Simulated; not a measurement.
# Li4C2O6, r2SCAN: a self-consistent calculation at fixed positions

Program: an electronic-structure code (development build), plane waves with its own PAW datasets. The cell matches entry 9009642 of the Crystallography Open Database, at 0.991 times its volume per atom.

## Input

Lengths are in Å, energies in eV and positions fractional. Keys for the starting density, mixing and convergence are left out.

```yaml
crystal:
  lattice:
    - [4.163917, 2.479375, 0.0]
    - [4.163917, -2.479375, 0.0]
    - [2.576426, 0.0, -5.607477]
  atoms:
    - { symbol: Li, position: [0.6398, 0.7512, 0.1688] }
    - { symbol: Li, position: [0.2488, 0.3602, 0.3312] }
    - { symbol: Li, position: [0.3602, 0.2488, 0.8312] }
    - { symbol: Li, position: [0.7512, 0.6398, 0.6688] }
    - { symbol: C, position: [0.0676, 0.9324, 0.75] }
    - { symbol: C, position: [0.9324, 0.0676, 0.25] }
    - { symbol: O, position: [0.3231, 0.6769, 0.75] }
    - { symbol: O, position: [0.6769, 0.3231, 0.25] }
    - { symbol: O, position: [0.0834, 0.2102, 0.6864] }
    - { symbol: O, position: [0.7898, 0.9166, 0.8136] }
    - { symbol: O, position: [0.9166, 0.7898, 0.3136] }
    - { symbol: O, position: [0.2102, 0.0834, 0.1864] }
kpoints:
  mp_grid: { grid: [4, 4, 3], shift: [0.0, 0.0, 0.0] }
magnetization:
  spin_polarized: false
scf:
  occupations: { method: tetrahedron }
  lower_state_search: "off"
hamiltonian:
  pseudopotentials: { kind: paw }
  xc: r2scan
basis:
  ecutwfc: 500
```

## Result

- Free energy: -4744.0495 eV per cell, -395.3375 eV per atom (its zero depends on the PAW datasets)
- Valence electrons: 56
- k-points at the start of the run: 17
- Spin: not polarised

Electrons near each atom are the smooth valence density's integral over a sphere (radii in Å: Li 1.40, C 1.06, O 0.95). The spheres may overlap, only waves up to 11 Å⁻¹ are summed, and the values aren't ionic charges.

| Atom | Electrons |
|---|---|
| Li 1 | 3.69 |
| Li 2 | 3.69 |
| Li 3 | 3.69 |
| Li 4 | 3.69 |
| C 5 | 5.98 |
| C 6 | 5.98 |
| O 7 | 6.04 |
| O 8 | 6.04 |
| O 9 | 6.02 |
| O 10 | 6.02 |
| O 11 | 6.02 |
| O 12 | 6.02 |

Long-wave Fourier components of the smooth valence density, as its integral over the cell times exp(-iG·r), in electrons:

| h k l | d, Å | Re | Im |
|---|---|---|---|
| 0 1 0 | 4.148 | 8.99 | 0.00 |
| 1 0 0 | 4.148 | 8.99 | 0.00 |
| 1 1 0 | 3.784 | 2.96 | 0.00 |
| 0 1 1 | 3.773 | -2.13 | 0.00 |
| 1 0 1 | 3.773 | 2.13 | 0.00 |
| 0 1 -1 | 3.020 | 8.42 | 0.00 |
| 1 0 -1 | 3.020 | -8.42 | 0.00 |
| 1 1 2 | 2.907 | -22.6 | 0.00 |
| 0 0 2 | 2.804 | -28.2 | 0.00 |
| 0 1 2 | 2.617 | -7.97 | 0.00 |
| 1 0 2 | 2.617 | -7.97 | 0.00 |
| 1 -1 0 | 2.479 | 13.3 | 0.00 |
| 1 2 1 | 2.421 | -14.6 | 0.00 |
| 2 1 1 | 2.421 | 14.6 | 0.00 |

This state isn't known to be the ground state.
